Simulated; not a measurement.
# VPr3, PBE: a self-consistent calculation at fixed positions

Program: an electronic-structure code (development build), plane waves with its own PAW datasets. The cell is a known structure type with other elements put in, then strained and with its atoms displaced. It was generated, and needn't be a real material.

## Input

Lengths are in Å, energies in eV and positions fractional. Keys for the starting density, mixing and convergence are left out.

```yaml
crystal:
  lattice:
    - [4.909059, 0.016983, -0.012807]
    - [0.016983, 4.89236, -0.017933]
    - [-0.012807, -0.017933, 4.909047]
  atoms:
    - { symbol: V, position: [0.983198, 0.046215, 0.994536] }
    - { symbol: Pr, position: [0.010131, 0.588069, 0.506802] }
    - { symbol: Pr, position: [0.483601, 0.028885, 0.52816] }
    - { symbol: Pr, position: [0.525177, 0.552377, 0.024992] }
kpoints:
  mp_grid: { grid: [4, 4, 4], shift: [0.5, 0.0, 0.5] }
magnetization:
  spin_polarized: false
scf:
  occupations: { method: fermi_dirac, width: 0.022 }
  lower_state_search: "off"
hamiltonian:
  pseudopotentials: { kind: paw }
  xc: pbe
basis:
  ecutwfc: 420
```

## Result

- Free energy: -23712.4646 eV per cell, -5928.1162 eV per atom (its zero depends on the PAW datasets)
- Energy extrapolated to zero smearing: -23712.4393 eV per cell
- Valence electrons: 52
- k-points at the start of the run: 32
- Spin: not polarised

Electrons near each atom are the smooth valence density's integral over a sphere (radii in Å: V 1.40, Pr 1.40). The spheres may overlap, only waves up to 11 Å⁻¹ are summed, and the values aren't ionic charges.

| Atom | Electrons |
|---|---|
| V 1 | 11.71 |
| Pr 2 | 10.50 |
| Pr 3 | 10.50 |
| Pr 4 | 10.49 |

Long-wave Fourier components of the smooth valence density, as its integral over the cell times exp(-iG·r), in electrons:

| h k l | d, Å | Re | Im |
|---|---|---|---|
| 1 0 0 | 4.909 | 1.72 | 1.07 |
| 0 0 1 | 4.909 | 1.66 | 0.97 |
| 0 1 0 | 4.892 | 2.91 | 3.09 |
| 1 0 -1 | 3.480 | 2.13 | 2.67 |
| 0 1 -1 | 3.478 | 1.17 | -5.04 |
| 1 1 0 | 3.477 | 2.75 | -0.40 |
| 1 0 1 | 3.462 | 2.69 | 3.59 |
| 1 -1 0 | 3.453 | 2.68 | -0.37 |
| 0 1 1 | 3.453 | 2.19 | -0.58 |
| 1 1 -1 | 2.849 | 22.0 | -5.64 |
| 1 -1 1 | 2.826 | 21.8 | 6.07 |
| 1 1 1 | 2.826 | 20.7 | -8.56 |
| 1 -1 -1 | 2.822 | 21.0 | 9.20 |
| 2 0 0 | 2.454 | 18.4 | 0.55 |

This state isn't known to be the ground state.
